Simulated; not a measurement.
# O2NC2H7, a composed functional: a self-consistent calculation at fixed positions

Program: an electronic-structure code (development build), plane waves with its own PAW datasets. The system is an isolated atom, molecule or cluster in a periodic box.

## Input

Lengths are in Å, energies in eV and positions fractional. Keys for the starting density, mixing and convergence are left out.

```yaml
crystal:
  lattice:
    - [11.782793, 0.0, 0.0]
    - [0.0, 11.675636, 0.0]
    - [0.0, 0.0, 12.091826]
  atoms:
    - { symbol: O, position: [0.347400193, 0.41383353, 0.598923545] }
    - { symbol: "N", position: [0.390517728, 0.491153374, 0.520674646] }
    - { symbol: C, position: [0.489063223, 0.439250041, 0.475808007] }
    - { symbol: O, position: [0.523955097, 0.497758154, 0.377472369] }
    - { symbol: C, position: [0.582555897, 0.5983835, 0.412081319] }
    - { symbol: H, position: [0.395108034, 0.417521995, 0.661478376] }
    - { symbol: H, position: [0.414813161, 0.562623456, 0.562069215] }
    - { symbol: H, position: [0.46911812, 0.350588549, 0.451219396] }
    - { symbol: H, position: [0.554719894, 0.440362343, 0.534744205] }
    - { symbol: H, position: [0.652599807, 0.576759632, 0.461845916] }
    - { symbol: H, position: [0.524067281, 0.649411451, 0.45531254] }
    - { symbol: H, position: [0.611890523, 0.644465231, 0.338521624] }
kpoints:
  mp_grid: { grid: [1, 1, 1], shift: [0, 0, 0] }
magnetization:
  spin_polarized: false
scf:
  occupations: { method: fermi_dirac }
hamiltonian:
  pseudopotentials: { kind: paw }
  xc: { exchange: pbe, correlation: pbe, exx: { coeff: 0.268 } }
basis:
  ecutwfc: 420
```

## Result

- Free energy: -2129.5361 eV per cell, -177.4613 eV per atom (its zero depends on the PAW datasets)
- Valence electrons: 32
- k-points at the start of the run: 1
- Spin: not polarised

Electrons near each atom are the smooth valence density's integral over a sphere (radii in Å: O 0.95, N 1.02, C 1.06, H 0.66). The spheres may overlap, only waves up to 11 Å⁻¹ are summed, and the values aren't ionic charges.

| Atom | Electrons |
|---|---|
| O 1 | 6.00 |
| N 2 | 5.62 |
| C 3 | 4.99 |
| O 4 | 5.97 |
| C 5 | 4.85 |
| H 6 | 1.13 |
| H 7 | 0.99 |
| H 8 | 0.88 |
| H 9 | 0.96 |
| H 10 | 0.94 |
| H 11 | 0.95 |
| H 12 | 0.88 |

Long-wave Fourier components of the smooth valence density, as its integral over the cell times exp(-iG·r), in electrons:

| h k l | d, Å | Re | Im |
|---|---|---|---|
| 0 0 1 | 12.092 | -26.6 | -3.07 |
| 1 0 0 | 11.783 | -25.7 | -4.93 |
| 0 1 0 | 11.676 | -27.7 | -1.94 |
| 1 0 1 | 8.439 | 27.3 | 8.65 |
| 1 0 -1 | 8.439 | 15.5 | 0.24 |
| 0 1 1 | 8.399 | 26.8 | 4.45 |
| 0 1 -1 | 8.399 | 19.5 | -0.89 |
| 1 1 0 | 8.293 | 17.5 | 5.74 |
| 1 -1 0 | 8.293 | 27.2 | 3.56 |
| 1 1 1 | 6.839 | -22.2 | -9.50 |
| 1 1 -1 | 6.839 | -7.47 | -1.07 |
| 1 -1 1 | 6.839 | -24.9 | -6.25 |
| 1 -1 -1 | 6.839 | -19.9 | 0.07 |
| 0 0 2 | 6.046 | 14.1 | 3.83 |

This state isn't known to be the ground state.
